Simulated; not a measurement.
# Mg2Cr4O8, PBE: a self-consistent calculation at fixed positions

Program: an electronic-structure code (development build), plane waves with its own PAW datasets. The cell is strained, with displaced atoms. It was generated, and needn't be a real material.

## Input

Lengths are in Å, energies in eV and positions fractional. Keys for the starting density, mixing and convergence are left out.

```yaml
crystal:
  lattice:
    - [-0.055469, 4.222269, 4.172595]
    - [4.026395, 0.041607, 4.07552]
    - [4.042514, 4.141313, 0.025488]
  atoms:
    - { symbol: Mg, position: [0.131477, 0.108911, 0.131941] }
    - { symbol: Mg, position: [0.861174, 0.884225, 0.864377] }
    - { symbol: Cr, position: [0.497986, 0.488931, 0.513107] }
    - { symbol: Cr, position: [0.003071, 0.512364, 0.46884] }
    - { symbol: Cr, position: [0.49726, 0.502365, 0.002396] }
    - { symbol: Cr, position: [0.487719, 0.99332, 0.504625] }
    - { symbol: O, position: [0.259207, 0.249355, 0.266725] }
    - { symbol: O, position: [0.291576, 0.730234, 0.746839] }
    - { symbol: O, position: [0.273948, 0.278719, 0.703328] }
    - { symbol: O, position: [0.757419, 0.291029, 0.736887] }
    - { symbol: O, position: [0.709767, 0.246402, 0.276233] }
    - { symbol: O, position: [0.758215, 0.752059, 0.686064] }
    - { symbol: O, position: [0.217495, 0.745215, 0.286411] }
    - { symbol: O, position: [0.717321, 0.731424, 0.298379] }
kpoints:
  mp_grid: { grid: [4, 4, 4], shift: [0.5, 0.5, 0.5] }
magnetization:
  spin_polarized: false
scf:
  occupations: { method: fermi_dirac }
  lower_state_search: "off"
hamiltonian:
  pseudopotentials: { kind: paw }
  xc: pbe
basis:
  ecutwfc: 420
```

## Result

- Free energy: -21902.8175 eV per cell, -1564.4870 eV per atom (its zero depends on the PAW datasets)
- Energy extrapolated to zero smearing: -21902.5308 eV per cell
- Valence electrons: 124
- k-points at the start of the run: 32
- Spin: not polarised

Electrons near each atom are the smooth valence density's integral over a sphere (radii in Å: Mg 1.40, Cr 1.40, O 0.95). The spheres may overlap, only waves up to 11 Å⁻¹ are summed, and the values aren't ionic charges.

| Atom | Electrons |
|---|---|
| Mg 1 | 10.35 |
| Mg 2 | 9.64 |
| Cr 3 | 14.67 |
| Cr 4 | 14.79 |
| Cr 5 | 14.07 |
| Cr 6 | 14.73 |
| O 7 | 5.81 |
| O 8 | 5.81 |
| O 9 | 5.80 |
| O 10 | 5.80 |
| O 11 | 5.77 |
| O 12 | 5.81 |
| O 13 | 5.83 |
| O 14 | 5.82 |

Long-wave Fourier components of the smooth valence density, as its integral over the cell times exp(-iG·r), in electrons:

| h k l | d, Å | Re | Im |
|---|---|---|---|
| 1 0 0 | 4.836 | -15.5 | -1.18 |
| 1 1 1 | 4.749 | 15.6 | 1.40 |
| 0 0 1 | 4.713 | -20.2 | -1.26 |
| 0 1 0 | 4.687 | -13.9 | 1.19 |
| 1 0 1 | 4.160 | -1.71 | -3.86 |
| 1 1 0 | 4.109 | 0.38 | 1.69 |
| 0 1 1 | 4.062 | 0.48 | -2.45 |
| 2 1 1 | 2.967 | -14.3 | -1.51 |
| 1 -1 0 | 2.919 | 14.4 | -2.04 |
| 1 0 -1 | 2.914 | 14.8 | 2.39 |
| 1 1 2 | 2.893 | -14.9 | -1.17 |
| 0 1 -1 | 2.881 | 14.0 | -1.04 |
| 1 2 1 | 2.864 | -14.5 | -0.61 |
| 2 0 1 | 2.531 | -29.7 | -2.06 |

This state isn't known to be the ground state.
